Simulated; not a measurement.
# ZrSrO3, r2SCAN: a self-consistent calculation at fixed positions

Program: an electronic-structure code (development build), plane waves with its own PAW datasets. The cell is strained, with displaced atoms. It was generated, and needn't be a real material.

## Input

Lengths are in Å, energies in eV and positions fractional. Keys for the starting density, mixing and convergence are left out.

```yaml
crystal:
  lattice:
    - [4.244372, 0.047779, -0.10781]
    - [0.047779, 4.186894, -0.0028]
    - [-0.10781, -0.0028, 4.153058]
  atoms:
    - { symbol: Zr, position: [0.038342, 0.990205, 0.033156] }
    - { symbol: Sr, position: [0.525469, 0.526675, 0.509269] }
    - { symbol: O, position: [0.526968, 0.983788, 0.012905] }
    - { symbol: O, position: [0.98684, 0.514419, 0.993198] }
    - { symbol: O, position: [0.969459, 0.01164, 0.509762] }
kpoints:
  mp_grid: { grid: [4, 4, 4], shift: [0.5, 0.5, 0.0] }
magnetization:
  spin_polarized: false
scf:
  occupations: { method: fermi_dirac }
  lower_state_search: "off"
hamiltonian:
  pseudopotentials: { kind: paw }
  xc: r2scan
basis:
  ecutwfc: 500
```

## Result

- Free energy: -9465.4397 eV per cell, -1893.0879 eV per atom (its zero depends on the PAW datasets)
- Energy extrapolated to zero smearing: -9465.4397 eV per cell
- Valence electrons: 40
- k-points at the start of the run: 32
- Spin: not polarised

Electrons near each atom are the smooth valence density's integral over a sphere (radii in Å: Zr 1.40, Sr 1.40, O 0.95). The spheres may overlap, only waves up to 11 Å⁻¹ are summed, and the values aren't ionic charges.

| Atom | Electrons |
|---|---|
| Zr 1 | 10.40 |
| Sr 2 | 7.95 |
| O 3 | 5.73 |
| O 4 | 5.75 |
| O 5 | 5.75 |

Long-wave Fourier components of the smooth valence density, as the integral over the cell of the density times exp(-iG·r), in electrons:

| h k l | d, Å | Re | Im |
|---|---|---|---|
| 1 0 0 | 4.239 | 6.73 | 1.52 |
| 0 1 0 | 4.186 | 6.95 | 2.20 |
| 0 0 1 | 4.149 | 6.71 | -1.12 |
| 1 0 -1 | 3.044 | 6.10 | -1.26 |
| 1 1 0 | 3.013 | 5.53 | -1.67 |
| 0 1 -1 | 2.947 | 5.44 | 2.54 |
| 0 1 1 | 2.946 | 5.57 | -0.93 |
| 1 -1 0 | 2.946 | 5.51 | -0.07 |
| 1 0 1 | 2.892 | 5.03 | -2.34 |
| 1 1 -1 | 2.482 | -10.6 | 0.53 |
| 1 -1 -1 | 2.443 | -10.3 | -1.68 |
| 1 1 1 | 2.396 | -10.4 | -0.20 |
| 1 -1 1 | 2.363 | -10.4 | -2.24 |
| 2 0 0 | 2.120 | 15.2 | -1.81 |

This state isn't known to be the ground state.
